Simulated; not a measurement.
# Ni4Sb2Te4, PBE: a self-consistent calculation at fixed positions

Program: an electronic-structure code (development build), plane waves with its own PAW datasets. The cell is strained, with displaced atoms. It was generated, and needn't be a real material.

## Input

Lengths are in Å, energies in eV and positions fractional. Keys for the starting density, mixing and convergence are left out.

```yaml
crystal:
  lattice:
    - [1.996861, 3.452275, 0.020021]
    - [-2.011711, 3.460848, 0.012697]
    - [0.02938, 0.075781, 16.056237]
  atoms:
    - { symbol: Ni, position: [0.005403, 0.99857, 0.166778] }
    - { symbol: Ni, position: [0.992446, 0.996742, 0.667118] }
    - { symbol: Ni, position: [0.987267, 0.986633, 0.338499] }
    - { symbol: Ni, position: [0.026358, 0.988889, 0.827711] }
    - { symbol: Sb, position: [0.326566, 0.344659, 0.254045] }
    - { symbol: Sb, position: [0.67519, 0.686665, 0.755956] }
    - { symbol: Te, position: [0.332569, 0.338995, 0.583776] }
    - { symbol: Te, position: [0.647954, 0.680167, 0.08402] }
    - { symbol: Te, position: [0.321214, 0.34129, 0.916132] }
    - { symbol: Te, position: [0.653964, 0.647418, 0.412299] }
kpoints:
  mp_grid: { grid: [5, 5, 2], shift: [0.0, 0.0, 0.5] }
magnetization:
  spin_polarized: false
scf:
  occupations: { method: fermi_dirac }
  lower_state_search: "off"
hamiltonian:
  pseudopotentials: { kind: paw }
  xc: pbe
basis:
  ecutwfc: 420
```

## Result

- Free energy: -64249.9277 eV per cell, -6424.9928 eV per atom (its zero depends on the PAW datasets)
- Energy extrapolated to zero smearing: -64249.8126 eV per cell
- Valence electrons: 166
- k-points at the start of the run: 25
- Spin: not polarised

Electrons near each atom are the smooth valence density's integral over a sphere (radii in Å: Ni 1.38, Sb 1.40, Te 1.40). The spheres may overlap, only waves up to 11 Å⁻¹ are summed, and the values aren't ionic charges.

| Atom | Electrons |
|---|---|
| Ni 1 | 17.59 |
| Ni 2 | 17.62 |
| Ni 3 | 17.72 |
| Ni 4 | 17.74 |
| Sb 5 | 13.10 |
| Sb 6 | 13.15 |
| Te 7 | 14.03 |
| Te 8 | 14.03 |
| Te 9 | 14.01 |
| Te 10 | 14.09 |

Long-wave Fourier components of the smooth valence density, as its integral over the cell times exp(-iG·r), in electrons:

| h k l | d, Å | Re | Im |
|---|---|---|---|
| 0 0 1 | 16.056 | -0.66 | 0.27 |
| 0 0 2 | 8.028 | -33.6 | 1.97 |
| 0 0 3 | 5.352 | 0.46 | -3.34 |
| 0 0 4 | 4.014 | -33.1 | -3.05 |
| 0 1 0 | 3.474 | 26.6 | 3.78 |
| 1 0 0 | 3.461 | 26.8 | -2.51 |
| 1 1 0 | 3.456 | 28.0 | 1.75 |
| 0 1 1 | 3.397 | 1.39 | 3.47 |
| 0 1 -1 | 3.394 | -0.24 | -0.66 |
| 1 0 1 | 3.389 | 1.91 | -0.34 |
| 1 1 1 | 3.386 | -3.43 | -4.90 |
| 1 0 -1 | 3.378 | -3.33 | -3.95 |
| 1 1 -1 | 3.372 | -1.96 | -0.77 |
| 0 0 5 | 3.211 | 4.99 | 3.55 |

This state isn't known to be the ground state.
